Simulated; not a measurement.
# Rb3Cl6Sc, r2SCANh: a self-consistent calculation at fixed positions

Program: an electronic-structure code (development build), plane waves with its own PAW datasets. The cell is strained, with displaced atoms. It was generated, and needn't be a real material.

## Input

Lengths are in Å, energies in eV and positions fractional. Keys for the starting density, mixing and convergence are left out.

```yaml
crystal:
  lattice:
    - [-0.001377, 5.208136, 5.192579]
    - [5.210965, -0.004921, 5.196123]
    - [5.209081, 5.209796, -0.003037]
  atoms:
    - { symbol: Rb, position: [0.261006, 0.261682, 0.234684] }
    - { symbol: Rb, position: [0.744007, 0.751628, 0.758792] }
    - { symbol: Rb, position: [0.509534, 0.493074, 0.493137] }
    - { symbol: Cl, position: [0.212784, 0.765518, 0.792047] }
    - { symbol: Cl, position: [0.780923, 0.217644, 0.750826] }
    - { symbol: Cl, position: [0.77914, 0.22287, 0.218071] }
    - { symbol: Cl, position: [0.242757, 0.772427, 0.230366] }
    - { symbol: Cl, position: [0.776198, 0.762838, 0.214745] }
    - { symbol: Cl, position: [0.240516, 0.21274, 0.771709] }
    - { symbol: Sc, position: [0.977044, 0.002274, 0.006366] }
kpoints:
  mp_grid: { grid: [2, 2, 2], shift: [0, 0, 0] }
magnetization:
  spin_polarized: false
scf:
  occupations: { method: fermi_dirac }
hamiltonian:
  pseudopotentials: { kind: paw }
  xc: r2scanh
total_charge: -2
basis:
  ecutwfc: 500
```

## Result

The hybrid ran on the mesh above. Its free energy and density were then corrected to a 3×3×3 mesh, by adding the change that an r2SCAN run showed between the two meshes.

- Free energy: -18480.4989 eV per cell, -1848.0499 eV per atom (its zero depends on the PAW datasets)
- Valence electrons: 82
- k-points at the start of the run: 8
- Spin: not polarised

Electrons near each atom are the smooth valence density's integral over a sphere (radii in Å: Rb 1.40, Cl 1.28, Sc 1.40). The spheres may overlap, only waves up to 11 Å⁻¹ are summed, and the values aren't ionic charges.

| Atom | Electrons |
|---|---|
| Rb 1 | 7.47 |
| Rb 2 | 7.47 |
| Rb 3 | 7.68 |
| Cl 4 | 6.37 |
| Cl 5 | 6.38 |
| Cl 6 | 6.41 |
| Cl 7 | 6.34 |
| Cl 8 | 6.40 |
| Cl 9 | 6.35 |
| Sc 10 | 10.27 |

Long-wave Fourier components of the smooth valence density, as its integral over the cell times exp(-iG·r), in electrons:

| h k l | d, Å | Re | Im |
|---|---|---|---|
| 0 1 0 | 6.015 | 7.21 | -0.14 |
| 0 0 1 | 6.012 | 8.86 | -0.59 |
| 1 0 0 | 6.010 | 6.55 | 1.63 |
| 1 1 1 | 6.008 | 5.31 | 0.76 |
| 1 0 1 | 5.211 | 13.9 | 0.73 |
| 0 1 1 | 5.211 | 14.3 | 2.71 |
| 1 1 0 | 5.196 | 14.1 | 1.73 |
| 1 -1 0 | 3.686 | 14.7 | 0.78 |
| 1 1 2 | 3.684 | 14.5 | 0.89 |
| 0 1 -1 | 3.682 | 14.5 | 0.12 |
| 1 2 1 | 3.679 | 14.5 | -1.30 |
| 1 0 -1 | 3.679 | 14.9 | -0.37 |
| 2 1 1 | 3.677 | 13.9 | 1.93 |
| 1 -1 1 | 3.143 | 2.54 | 1.04 |

This state isn't known to be the ground state.
